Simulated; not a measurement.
# Ba2O6Nb2, LC-ωPBE: a self-consistent calculation at fixed positions

Program: an electronic-structure code (development build), plane waves with its own PAW datasets. The cell is a known structure type with other elements put in, at an estimated volume. It was generated, and needn't be a real material.

## Input

Lengths are in Å, energies in eV and positions fractional. Keys for the starting density, mixing and convergence are left out.

```yaml
crystal:
  lattice:
    - [5.834849, 0.0, 0.0]
    - [-2.917424, 5.053129, 0.0]
    - [0.0, 0.0, 4.924883]
  atoms:
    - { symbol: Ba, position: [0.3333, 0.6667, 0.75] }
    - { symbol: Ba, position: [0.6666, 0.3333, 0.25] }
    - { symbol: O, position: [0.158, 0.316, 0.25] }
    - { symbol: O, position: [0.842, 0.158, 0.75] }
    - { symbol: O, position: [0.684, 0.842, 0.25] }
    - { symbol: O, position: [0.842, 0.684, 0.75] }
    - { symbol: O, position: [0.158, 0.842, 0.25] }
    - { symbol: O, position: [0.316, 0.158, 0.75] }
    - { symbol: Nb, position: [0.0, 0.0, 0.0] }
    - { symbol: Nb, position: [0.0, 0.0, 0.5] }
kpoints:
  mp_grid: { grid: [2, 2, 2], shift: [0, 0, 0] }
magnetization:
  spin_polarized: false
scf:
  occupations: { method: gaussian, width: 0.0124 }
hamiltonian:
  pseudopotentials: { kind: paw }
  xc: lc_wpbe
basis:
  ecutwfc: 420
```

## Result

The hybrid ran on the mesh above. Its free energy and density were then corrected to a 4×4×4 mesh, by adding the change that a PBE run showed between the two meshes.

- Free energy: -24416.7213 eV per cell, -2441.6721 eV per atom (its zero depends on the PAW datasets)
- Valence electrons: 82
- k-points at the start of the run: 6
- Spin: not polarised

Electrons near each atom are the smooth valence density's integral over a sphere (radii in Å: Ba 1.40, O 0.95, Nb 1.40). The spheres may overlap, only waves up to 11 Å⁻¹ are summed, and the values aren't ionic charges.

| Atom | Electrons |
|---|---|
| Ba 1 | 7.31 |
| Ba 2 | 7.31 |
| O 3 | 5.79 |
| O 4 | 5.79 |
| O 5 | 5.79 |
| O 6 | 5.79 |
| O 7 | 5.79 |
| O 8 | 5.79 |
| Nb 9 | 12.40 |
| Nb 10 | 12.40 |

Long-wave Fourier components of the smooth valence density, as the integral over the cell of the density times exp(-iG·r), in electrons:

| h k l | d, Å | Re | Im |
|---|---|---|---|
| 0 1 0 | 5.053 | 20.9 | 0.00 |
| 1 0 0 | 5.053 | 20.9 | 0.00 |
| 1 -1 0 | 5.053 | 20.9 | 0.00 |
| 1 -2 0 | 2.917 | 11.0 | 0.00 |
| 1 1 0 | 2.917 | 11.0 | 0.00 |
| 2 -1 0 | 2.917 | 11.0 | 0.00 |
| 0 2 0 | 2.527 | -3.09 | 0.00 |
| 2 0 0 | 2.527 | -3.08 | 0.01 |
| 2 -2 0 | 2.527 | -3.08 | 0.01 |
| 0 0 2 | 2.462 | -17.8 | 0.00 |
| 0 2 1 | 2.248 | 21.0 | 0.00 |
| 0 2 -1 | 2.248 | -21.0 | 0.00 |
| 2 0 1 | 2.248 | -21.0 | 0.00 |
| 2 0 -1 | 2.248 | 21.0 | 0.00 |

This state isn't known to be the ground state.
